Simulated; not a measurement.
# Na6P2Se8, r2SCAN: a self-consistent calculation at fixed positions

Program: an electronic-structure code (development build), plane waves with its own PAW datasets. The cell is a known structure type with other elements put in, then strained and with its atoms displaced. It was generated, and needn't be a real material.

## Input

Lengths are in Å, energies in eV and positions fractional. Keys for the starting density, mixing and convergence are left out.

```yaml
crystal:
  lattice:
    - [7.056478, 0.096952, -0.058248]
    - [0.096952, 6.913053, -0.031586]
    - [-0.05929, -0.032151, 7.077855]
  atoms:
    - { symbol: Na, position: [0.012352, 0.536008, 0.423784] }
    - { symbol: Na, position: [0.482363, 0.977799, 0.558503] }
    - { symbol: Na, position: [0.482142, 0.002677, 0.074239] }
    - { symbol: Na, position: [0.006728, 0.499586, 0.910278] }
    - { symbol: Na, position: [0.003266, 0.00794, 0.988888] }
    - { symbol: Na, position: [0.494729, 0.496542, 0.511409] }
    - { symbol: P, position: [0.965172, 0.979269, 0.476395] }
    - { symbol: P, position: [0.493754, 0.497423, 0.978917] }
    - { symbol: Se, position: [0.346202, 0.349185, 0.151419] }
    - { symbol: Se, position: [0.338161, 0.647578, 0.811576] }
    - { symbol: Se, position: [0.710203, 0.653215, 0.150167] }
    - { symbol: Se, position: [0.677034, 0.32789, 0.825459] }
    - { symbol: Se, position: [0.790343, 0.156583, 0.341291] }
    - { symbol: Se, position: [0.85185, 0.800852, 0.644945] }
    - { symbol: Se, position: [0.174264, 0.851067, 0.315146] }
    - { symbol: Se, position: [0.137665, 0.17959, 0.65896] }
kpoints:
  mp_grid: { grid: [3, 3, 3], shift: [0.0, 0.5, 0.5] }
magnetization:
  spin_polarized: false
scf:
  occupations: { method: gaussian, width: 0.0365 }
  lower_state_search: "off"
hamiltonian:
  pseudopotentials: { kind: paw }
  xc: r2scan
basis:
  ecutwfc: 500
```

## Result

- Free energy: -54284.0640 eV per cell, -3392.7540 eV per atom (its zero depends on the PAW datasets)
- Energy extrapolated to zero smearing: -54284.0640 eV per cell
- Valence electrons: 192
- k-points at the start of the run: 14
- Spin: not polarised

Electrons near each atom are the smooth valence density's integral over a sphere (radii in Å: Na 1.40, P 1.39, Se 1.40). The spheres may overlap, only waves up to 11 Å⁻¹ are summed, and the values aren't ionic charges.

| Atom | Electrons |
|---|---|
| Na 1 | 8.39 |
| Na 2 | 8.26 |
| Na 3 | 8.31 |
| Na 4 | 8.37 |
| Na 5 | 8.26 |
| Na 6 | 8.32 |
| P 7 | 6.24 |
| P 8 | 6.43 |
| Se 9 | 15.56 |
| Se 10 | 15.63 |
| Se 11 | 15.22 |
| Se 12 | 15.43 |
| Se 13 | 15.47 |
| Se 14 | 15.57 |
| Se 15 | 15.42 |
| Se 16 | 15.20 |

Long-wave Fourier components of the smooth valence density, as the integral over the cell of the density times exp(-iG·r), in electrons:

| h k l | d, Å | Re | Im |
|---|---|---|---|
| 0 0 1 | 7.077 | -2.05 | 1.96 |
| 1 0 0 | 7.054 | 2.53 | 2.15 |
| 0 1 0 | 6.911 | -4.90 | 1.78 |
| 1 0 -1 | 5.037 | -18.9 | -4.09 |
| 1 1 0 | 5.006 | 18.3 | 5.52 |
| 0 1 -1 | 4.966 | -21.7 | 4.27 |
| 1 0 1 | 4.955 | -15.7 | 1.31 |
| 0 1 1 | 4.923 | -17.7 | -12.4 |
| 1 -1 0 | 4.870 | 15.7 | -6.68 |
| 1 1 -1 | 4.122 | -6.59 | -4.92 |
| 1 1 1 | 4.053 | 5.16 | 0.33 |
| 1 -1 -1 | 4.021 | 11.1 | -4.85 |
| 1 -1 1 | 4.002 | -5.78 | -0.15 |
| 0 0 2 | 3.538 | -9.69 | -4.58 |

This state isn't known to be the ground state.
